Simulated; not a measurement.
# Hg4La4Sn4, PBE +U: a self-consistent calculation at fixed positions

Program: an electronic-structure code (development build), plane waves with its own PAW datasets. The cell is a known structure type with other elements put in, at an estimated volume. It was generated, and needn't be a real material.

## Input

Lengths are in Å, energies in eV and positions fractional. Keys for the starting density, mixing and convergence are left out.

```yaml
crystal:
  lattice:
    - [7.926668, 0.0, 0.0]
    - [0.0, 4.886927, 0.0]
    - [0.0, 0.0, 8.440684]
  atoms:
    - { symbol: Hg, position: [0.7073, 0.25, 0.5897] }
    - { symbol: Hg, position: [0.7927, 0.75, 0.0897] }
    - { symbol: Hg, position: [0.2073, 0.25, 0.9103] }
    - { symbol: Hg, position: [0.2927, 0.75, 0.4103] }
    - { symbol: La, position: [0.4948, 0.25, 0.1921] }
    - { symbol: La, position: [0.0052, 0.75, 0.6921] }
    - { symbol: La, position: [0.9948, 0.25, 0.3079] }
    - { symbol: La, position: [0.5052, 0.75, 0.8079] }
    - { symbol: Sn, position: [0.8219, 0.25, 0.9212] }
    - { symbol: Sn, position: [0.6781, 0.75, 0.4212] }
    - { symbol: Sn, position: [0.3219, 0.25, 0.5788] }
    - { symbol: Sn, position: [0.1781, 0.75, 0.0788] }
kpoints:
  mp_grid: { grid: [3, 4, 2], shift: [0.0, 0.5, 0.0] }
magnetization:
  spin_polarized: false
scf:
  occupations: { method: gaussian, width: 0.0214 }
  lower_state_search: "off"
hamiltonian:
  pseudopotentials: { kind: paw }
  xc: pbe
  hubbard:
    projectors: all-electron-ortho-atomic
    sites: [{ species: Hg, l: d, u_eff: 2.36 }]
basis:
  ecutwfc: 420
```

## Result

- Free energy: -104356.6266 eV per cell, -8696.3856 eV per atom (its zero depends on the PAW datasets)
- Energy extrapolated to zero smearing: -104356.6243 eV per cell
- Valence electrons: 180
- k-points at the start of the run: 8
- Spin: not polarised

Electrons near each atom are the smooth valence density's integral over a sphere (radii in Å: Hg 1.40, La 1.40, Sn 1.40). The spheres may overlap, only waves up to 11 Å⁻¹ are summed, and the values aren't ionic charges.

| Atom | Electrons |
|---|---|
| Hg 1 | 18.72 |
| Hg 2 | 18.72 |
| Hg 3 | 18.72 |
| Hg 4 | 18.72 |
| La 5 | 8.18 |
| La 6 | 8.18 |
| La 7 | 8.18 |
| La 8 | 8.18 |
| Sn 9 | 12.31 |
| Sn 10 | 12.31 |
| Sn 11 | 12.31 |
| Sn 12 | 12.31 |

Eigenvalues of the Hubbard occupation matrices (for one spin):

- Hg 1 5d: 0.98 0.98 0.99 0.99 0.99
- Hg 2 5d: 0.98 0.98 0.99 0.99 0.99
- Hg 3 5d: 0.98 0.98 0.99 0.99 0.99
- Hg 4 5d: 0.98 0.98 0.99 0.99 0.99

Long-wave Fourier components of the smooth valence density, as its integral over the cell times exp(-iG·r), in electrons:

| h k l | d, Å | Re | Im |
|---|---|---|---|
| 1 0 1 | 5.778 | 22.3 | 0.00 |
| 1 0 -1 | 5.778 | 22.3 | 0.00 |
| 0 1 1 | 4.229 | 29.7 | 0.00 |
| 0 1 -1 | 4.229 | -29.7 | 0.00 |
| 0 0 2 | 4.220 | 30.7 | 0.00 |
| 2 0 0 | 3.963 | -53.2 | 0.00 |
| 1 1 1 | 3.731 | -17.3 | 0.00 |
| 1 1 -1 | 3.731 | -17.3 | 0.00 |
| 1 -1 1 | 3.731 | 17.3 | 0.00 |
| 1 -1 -1 | 3.731 | 17.3 | 0.00 |
| 1 0 2 | 3.725 | 21.3 | 0.00 |
| 1 0 -2 | 3.725 | -21.3 | 0.00 |
| 2 0 1 | 3.587 | 2.80 | 0.00 |
| 2 0 -1 | 3.587 | -2.80 | 0.00 |

This state isn't known to be the ground state.
